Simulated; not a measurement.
# Yb3AuGe3Sn2, PBE: a self-consistent calculation at fixed positions

Program: an electronic-structure code (development build), plane waves with its own PAW datasets. The cell is a known structure type with other elements put in, at an estimated volume. It was generated, and needn't be a real material.

## Input

Lengths are in Å, energies in eV and positions fractional. Keys for the starting density, mixing and convergence are left out.

```yaml
crystal:
  lattice:
    - [7.20353714, 0.0, 0.0]
    - [-3.60176807, 6.23845067, 0.0]
    - [0.0, 0.0, 4.35345621]
  atoms:
    - { symbol: Yb, position: [0.4197, 0.0, 0.5] }
    - { symbol: Yb, position: [0.5803, 0.5803, 0.5] }
    - { symbol: Yb, position: [0.0, 0.4197, 0.5] }
    - { symbol: Au, position: [0.0, 0.0, 0.5] }
    - { symbol: Ge, position: [0.7512, 0.0, 0.0] }
    - { symbol: Ge, position: [0.2488, 0.2488, 0.0] }
    - { symbol: Ge, position: [0.0, 0.7512, 0.0] }
    - { symbol: Sn, position: [0.3333, 0.6667, 0.0] }
    - { symbol: Sn, position: [0.6667, 0.3333, 0.0] }
kpoints:
  mp_grid: { grid: [3, 3, 4], shift: [0.0, 0.0, 0.0] }
magnetization:
  spin_polarized: true
scf:
  occupations: { method: fermi_dirac }
hamiltonian:
  pseudopotentials: { kind: paw }
  xc: pbe
basis:
  ecutwfc: 420
```

## Result

- Free energy: -79471.2650 eV per cell, -8830.1406 eV per atom (its zero depends on the PAW datasets)
- Energy extrapolated to zero smearing: -79471.1062 eV per cell
- Valence electrons: 161
- k-points at the start of the run: 12
- Spin: collinear, with every site's spin moment under 0.01 μB

Electrons near each atom are the smooth valence density's integral over a sphere (radii in Å: Yb 1.40, Au 1.40, Ge 1.40, Sn 1.40). The spheres may overlap, only waves up to 11 Å⁻¹ are summed, and the values aren't ionic charges.

| Atom | Electrons |
|---|---|
| Yb 1 | 22.10 |
| Yb 2 | 22.10 |
| Yb 3 | 22.10 |
| Au 4 | 17.82 |
| Ge 5 | 12.89 |
| Ge 6 | 12.89 |
| Ge 7 | 12.89 |
| Sn 8 | 12.49 |
| Sn 9 | 12.49 |

Long-wave Fourier components of the smooth valence density, as its integral over the cell times exp(-iG·r), in electrons:

| h k l | d, Å | Re | Im |
|---|---|---|---|
| 0 1 0 | 6.238 | 1.36 | 0.00 |
| 1 0 0 | 6.238 | 1.36 | 0.00 |
| 1 -1 0 | 6.238 | 1.34 | 0.00 |
| 0 0 1 | 4.354 | -18.2 | 0.00 |
| 1 1 0 | 3.602 | -0.09 | -11.7 |
| 1 -2 0 | 3.602 | -0.09 | -11.7 |
| 2 -1 0 | 3.602 | -0.09 | 11.7 |
| 0 1 1 | 3.570 | 1.53 | 0.00 |
| 0 1 -1 | 3.570 | 1.53 | 0.00 |
| 1 0 1 | 3.570 | 1.53 | 0.00 |
| 1 0 -1 | 3.570 | 1.53 | 0.00 |
| 1 -1 1 | 3.570 | 1.52 | 0.00 |
| 1 -1 -1 | 3.570 | 1.52 | 0.00 |
| 0 2 0 | 3.119 | 28.4 | 0.00 |

This state isn't known to be the ground state.
